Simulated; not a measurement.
# Ag4, r2SCAN: a self-consistent calculation at fixed positions

Program: an electronic-structure code (development build), plane waves with its own PAW datasets. The cell is a known structure type with other elements put in, at an estimated volume. It was generated, and needn't be a real material.

## Input

Lengths are in Å, energies in eV and positions fractional. Keys for the starting density, mixing and convergence are left out.

```yaml
crystal:
  lattice:
    - [1.52991, 2.649879, 0.0]
    - [-1.52991, 2.649879, 0.0]
    - [0.0, 0.0, 9.908742]
  atoms:
    - { symbol: Ag, position: [0.0, 0.0, 0.0] }
    - { symbol: Ag, position: [0.0, 0.0, 0.5] }
    - { symbol: Ag, position: [0.33333, 0.33334, 0.75] }
    - { symbol: Ag, position: [0.66666, 0.66667, 0.25] }
kpoints:
  mp_grid: { grid: [7, 7, 2], shift: [0.0, 0.0, 0.0] }
magnetization:
  spin_polarized: false
scf:
  occupations: { method: cold, width: 0.0222 }
  lower_state_search: "off"
hamiltonian:
  pseudopotentials: { kind: paw }
  xc: r2scan
basis:
  ecutwfc: 500
```

## Result

- Free energy: -30415.4013 eV per cell, -7603.8503 eV per atom (its zero depends on the PAW datasets)
- Energy extrapolated to zero smearing: -30415.4011 eV per cell
- Valence electrons: 76
- k-points at the start of the run: 16
- Spin: not polarised

Electrons near each atom are the smooth valence density's integral over a sphere (radii in Å: Ag 1.40). The spheres may overlap, only waves up to 11 Å⁻¹ are summed, and the values aren't ionic charges.

| Atom | Electrons |
|---|---|
| Ag 1 | 17.96 |
| Ag 2 | 17.96 |
| Ag 3 | 17.96 |
| Ag 4 | 17.96 |

Long-wave Fourier components of the smooth valence density, as its integral over the cell times exp(-iG·r), in electrons:

| h k l | d, Å | Re | Im |
|---|---|---|---|
| 0 1 0 | 2.650 | 11.4 | 0.00 |
| 1 0 0 | 2.650 | 11.4 | 0.00 |
| 1 1 0 | 2.650 | 11.4 | 0.00 |
| 0 1 1 | 2.560 | 19.2 | 0.00 |
| 0 1 -1 | 2.560 | -19.2 | 0.00 |
| 1 0 1 | 2.560 | 19.2 | 0.00 |
| 1 0 -1 | 2.560 | -19.2 | 0.00 |
| 1 1 1 | 2.560 | -19.2 | 0.00 |
| 1 1 -1 | 2.560 | 19.2 | 0.00 |
| 0 0 4 | 2.477 | 43.0 | 0.00 |
| 0 1 2 | 2.337 | 30.4 | 0.00 |
| 0 1 -2 | 2.337 | 30.4 | 0.00 |
| 1 0 2 | 2.337 | 30.4 | 0.00 |
| 1 0 -2 | 2.337 | 30.4 | 0.00 |

This state isn't known to be the ground state.
